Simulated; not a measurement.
# Ba3Ga2Al2, PBE with spin-orbit coupling: a self-consistent calculation at fixed positions

Program: an electronic-structure code (development build), plane waves with its own PAW datasets. The cell is a known structure type with other elements put in, at an estimated volume. It was generated, and needn't be a real material.

## Input

Lengths are in Å, energies in eV and positions fractional. Keys for the starting density, mixing and convergence are left out.

```yaml
crystal:
  lattice:
    - [0.0, 0.0, 5.177797]
    - [4.284089, 0.0, 0.0]
    - [2.142045, 9.971411, -2.588898]
  atoms:
    - { symbol: Ba, position: [0.0, 0.5, 0.0] }
    - { symbol: Ga, position: [0.3665, 0.6335, 0.733] }
    - { symbol: Ga, position: [0.6335, 0.3665, 0.267] }
    - { symbol: Al, position: [0.4357, 0.0643, 0.8714] }
    - { symbol: Al, position: [0.5643, 0.9357, 0.1286] }
    - { symbol: Ba, position: [0.185, 0.815, 0.37] }
    - { symbol: Ba, position: [0.815, 0.185, 0.63] }
kpoints:
  mp_grid: { grid: [4, 4, 2], shift: [0.5, 0.0, 0.0] }
magnetization:
  noncollinear: true
  spin_orbit: true
scf:
  occupations: { method: fermi_dirac }
hamiltonian:
  pseudopotentials: { kind: paw_fr }
  xc: pbe
basis:
  ecutwfc: 420
```

## Result

- Free energy: -26506.1387 eV per cell, -3786.5912 eV per atom (its zero depends on the PAW datasets)
- Energy extrapolated to zero smearing: -26506.0177 eV per cell
- Valence electrons: 62
- k-points at the start of the run: 16
- Spin: spinor wavefunctions, with every site's spin moment under 0.01 μB

Electrons near each atom are the smooth valence density's integral over a sphere (radii in Å: Ba 1.40, Ga 1.40, Al 1.40). The spheres may overlap, only waves up to 11 Å⁻¹ are summed, and the values aren't ionic charges.

| Atom | Electrons |
|---|---|
| Ba 1 | 7.39 |
| Ga 2 | 12.01 |
| Ga 3 | 12.01 |
| Al 4 | 2.09 |
| Al 5 | 2.09 |
| Ba 6 | 7.38 |
| Ba 7 | 7.38 |

Long-wave Fourier components of the smooth valence density, as its integral over the cell times exp(-iG·r), in electrons:

| h k l | d, Å | Re | Im |
|---|---|---|---|
| 0 0 1 | 9.971 | -2.25 | 0.00 |
| 1 0 0 | 5.012 | -6.70 | 0.00 |
| 1 0 -1 | 5.012 | -6.71 | 0.00 |
| 0 0 2 | 4.986 | -16.6 | 0.00 |
| 0 1 1 | 4.189 | -12.9 | 0.00 |
| 0 1 0 | 4.189 | -12.9 | 0.00 |
| 1 0 1 | 4.085 | 11.6 | 0.00 |
| 1 0 -2 | 4.085 | 11.6 | 0.00 |
| 0 1 2 | 3.601 | 3.81 | 0.00 |
| 0 1 -1 | 3.601 | 3.80 | 0.00 |
| 0 0 3 | 3.324 | 15.5 | 0.00 |
| 1 -1 -1 | 3.301 | 21.8 | 0.00 |
| 1 1 0 | 3.301 | 21.8 | 0.00 |
| 1 0 2 | 3.160 | 20.0 | 0.00 |

This state isn't known to be the ground state.
